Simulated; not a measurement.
# VO, PBE: a self-consistent calculation at fixed positions

Program: an electronic-structure code (development build), plane waves with its own PAW datasets. The cell is a known structure type with other elements put in, then strained and with its atoms displaced. It was generated, and needn't be a real material.

## Input

Lengths are in Å, energies in eV and positions fractional. Keys for the starting density, mixing and convergence are left out.

```yaml
crystal:
  lattice:
    - [0.003042, 1.993693, 1.991368]
    - [1.996659, -0.001005, 1.995414]
    - [1.997199, 1.99828, -0.001545]
  atoms:
    - { symbol: V, position: [0.511459, 0.460196, 0.562902] }
    - { symbol: O, position: [0.026865, 0.973504, 0.00834] }
kpoints:
  mp_grid: { grid: [8, 8, 8], shift: [0.5, 0.5, 0.0] }
magnetization:
  spin_polarized: false
scf:
  occupations: { method: fermi_dirac }
  lower_state_search: "off"
hamiltonian:
  pseudopotentials: { kind: paw }
  xc: pbe
basis:
  ecutwfc: 420
```

## Result

- Free energy: -3479.8492 eV per cell, -1739.9246 eV per atom (its zero depends on the PAW datasets)
- Energy extrapolated to zero smearing: -3479.8157 eV per cell
- Valence electrons: 19
- k-points at the start of the run: 256
- Spin: not polarised

Electrons near each atom are the smooth valence density's integral over a sphere (radii in Å: V 1.40, O 0.95). The spheres may overlap, only waves up to 11 Å⁻¹ are summed, and the values aren't ionic charges.

| Atom | Electrons |
|---|---|
| V 1 | 13.55 |
| O 2 | 5.95 |

Long-wave Fourier components of the smooth valence density, as its integral over the cell times exp(-iG·r), in electrons:

| h k l | d, Å | Re | Im |
|---|---|---|---|
| 0 0 1 | 2.307 | -2.64 | 2.44 |
| 0 1 0 | 2.306 | -3.01 | -1.09 |
| 1 1 1 | 2.304 | -3.01 | 1.27 |
| 1 0 0 | 2.300 | -3.20 | -0.13 |
| 1 0 1 | 1.996 | 8.07 | -3.25 |
| 0 1 1 | 1.995 | 8.68 | -0.49 |
| 1 1 0 | 1.994 | 8.66 | 1.01 |
| 0 1 -1 | 1.413 | 4.25 | 2.34 |
| 1 1 2 | 1.413 | 4.34 | -2.07 |
| 1 2 1 | 1.411 | 4.93 | 0.29 |
| 1 -1 0 | 1.410 | 4.67 | -1.58 |
| 1 0 -1 | 1.410 | 4.74 | 0.85 |
| 2 1 1 | 1.409 | 4.74 | -1.30 |
| 1 0 2 | 1.205 | -0.50 | 1.44 |

This state isn't known to be the ground state.
